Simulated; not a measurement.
# Ga2Se4Cu2, a composed functional: a self-consistent calculation at fixed positions

Program: an electronic-structure code (development build), plane waves with its own PAW datasets. The cell is a known structure type with other elements put in, at an estimated volume. It was generated, and needn't be a real material.

## Input

Lengths are in Å, energies in eV and positions fractional. Keys for the starting density, mixing and convergence are left out.

```yaml
crystal:
  lattice:
    - [0.0, 5.489219, 0.0]
    - [5.489219, 0.0, 0.0]
    - [2.744609, 2.744609, -5.494619]
  atoms:
    - { symbol: Ga, position: [0.5, 0.5, 0.0] }
    - { symbol: Ga, position: [0.25, 0.75, 0.5] }
    - { symbol: Se, position: [0.375, 0.315, 0.75] }
    - { symbol: Se, position: [0.685, 0.125, 0.25] }
    - { symbol: Se, position: [0.875, 0.935, 0.75] }
    - { symbol: Se, position: [0.065, 0.625, 0.25] }
    - { symbol: Cu, position: [0.0, 0.0, 0.0] }
    - { symbol: Cu, position: [0.75, 0.25, 0.5] }
kpoints:
  mp_grid: { grid: [4, 4, 4], shift: [0.0, 0.0, 0.0] }
magnetization:
  spin_polarized: false
scf:
  occupations: { method: methfessel_paxton, width: 0.0303 }
  lower_state_search: "off"
hamiltonian:
  pseudopotentials: { kind: paw }
  xc: { exchange: { pbe: 0.72, slater: 0.28 }, correlation: vwn5 }
basis:
  ecutwfc: 420
```

## Result

- Free energy: -42725.3968 eV per cell, -5340.6746 eV per atom (its zero depends on the PAW datasets)
- Energy extrapolated to zero smearing: -42725.3968 eV per cell
- Valence electrons: 128
- k-points at the start of the run: 13
- Spin: not polarised

Electrons near each atom are the smooth valence density's integral over a sphere (radii in Å: Ga 1.40, Se 1.40, Cu 1.40). The spheres may overlap, only waves up to 11 Å⁻¹ are summed, and the values aren't ionic charges.

| Atom | Electrons |
|---|---|
| Ga 1 | 11.93 |
| Ga 2 | 11.93 |
| Se 3 | 15.34 |
| Se 4 | 15.34 |
| Se 5 | 15.34 |
| Se 6 | 15.34 |
| Cu 7 | 19.43 |
| Cu 8 | 19.43 |

Long-wave Fourier components of the smooth valence density, as its integral over the cell times exp(-iG·r), in electrons:

| h k l | d, Å | Re | Im |
|---|---|---|---|
| 0 1 0 | 4.911 | 13.1 | -13.1 |
| 0 1 1 | 4.911 | 13.1 | 13.1 |
| 1 0 0 | 4.911 | 13.1 | 13.1 |
| 1 0 1 | 4.911 | 13.1 | -13.1 |
| 1 -1 1 | 3.170 | 48.6 | 42.1 |
| 1 -1 -1 | 3.170 | 48.6 | -42.1 |
| 1 1 0 | 3.170 | 48.6 | 42.1 |
| 1 1 2 | 3.170 | 48.6 | -42.1 |
| 0 1 2 | 3.047 | -0.11 | 0.11 |
| 0 1 -1 | 3.047 | -0.11 | -0.11 |
| 1 0 2 | 3.047 | -0.11 | -0.11 |
| 1 0 -1 | 3.047 | -0.11 | 0.11 |
| 0 0 2 | 2.747 | 4.18 | 0.00 |
| 0 2 1 | 2.745 | 9.60 | 0.00 |

This state isn't known to be the ground state.
